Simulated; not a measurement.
# CeRbTe2, PBE: a self-consistent calculation at fixed positions

Program: an electronic-structure code (development build), plane waves with its own PAW datasets. The cell is strained, with displaced atoms. It was generated, and needn't be a real material.

## Input

Lengths are in Å, energies in eV and positions fractional. Keys for the starting density, mixing and convergence are left out.

```yaml
crystal:
  lattice:
    - [4.704085, 0.03952, -0.021893]
    - [-2.380381, 1.288892, 8.689436]
    - [2.317817, -4.049718, 0.011874]
  atoms:
    - { symbol: Ce, position: [0.017997, 0.988031, 0.840631], spin: 1.0 }
    - { symbol: Rb, position: [0.568622, 0.553717, 0.519891] }
    - { symbol: Te, position: [0.244937, 0.785721, 0.19277] }
    - { symbol: Te, position: [0.751781, 0.191616, 0.750625] }
kpoints:
  mp_grid: { grid: [5, 2, 5], shift: [0.5, 0.0, 0.0] }
magnetization:
  spin_polarized: true
scf:
  occupations: { method: fermi_dirac }
hamiltonian:
  pseudopotentials: { kind: paw }
  xc: pbe
basis:
  ecutwfc: 420
```

## Result

- Free energy: -23807.1029 eV per cell, -5951.7757 eV per atom (its zero depends on the PAW datasets)
- Energy extrapolated to zero smearing: -23806.9963 eV per cell
- Valence electrons: 53
- k-points at the start of the run: 26
- Spin: collinear
- Total spin moment of the cell: about 1.0 μB

Electrons near each atom are the smooth valence density's integral over a sphere (radii in Å: Ce 1.40, Rb 1.40, Te 1.40). The spheres may overlap, only waves up to 11 Å⁻¹ are summed, and the values aren't ionic charges. The spin moments are the program's own, from other spheres that don't overlap.

| Atom | Electrons | Spin moment, μB |
|---|---|---|
| Ce 1 | 9.38 | 0.95 |
| Rb 2 | 7.49 | 0.00 |
| Te 3 | 14.27 | -0.02 |
| Te 4 | 14.25 | -0.02 |

Long-wave Fourier components of the smooth valence density, as its integral over the cell times exp(-iG·r), in electrons:

| h k l | d, Å | Re | Im |
|---|---|---|---|
| 0 1 0 | 8.685 | 11.6 | 4.02 |
| 0 2 0 | 4.343 | -8.38 | -5.50 |
| 1 0 0 | 4.044 | 2.12 | 1.57 |
| 0 0 1 | 4.027 | 2.20 | 7.13 |
| 1 -1 1 | 3.997 | -12.1 | 4.82 |
| 1 -1 0 | 3.928 | -9.99 | -0.39 |
| 0 1 -1 | 3.872 | -11.1 | -4.21 |
| 1 0 1 | 3.859 | -13.3 | -2.03 |
| 0 1 1 | 3.468 | 27.6 | 8.04 |
| 1 1 0 | 3.450 | 29.5 | -1.91 |
| 1 -2 1 | 3.439 | 23.7 | 5.00 |
| 1 -2 0 | 3.245 | -10.9 | -0.86 |
| 1 1 1 | 3.191 | -1.75 | 7.28 |
| 0 2 -1 | 3.190 | -14.4 | -1.10 |

This state isn't known to be the ground state. An open f shell has many self-consistent states, and a run often ends in a higher one.
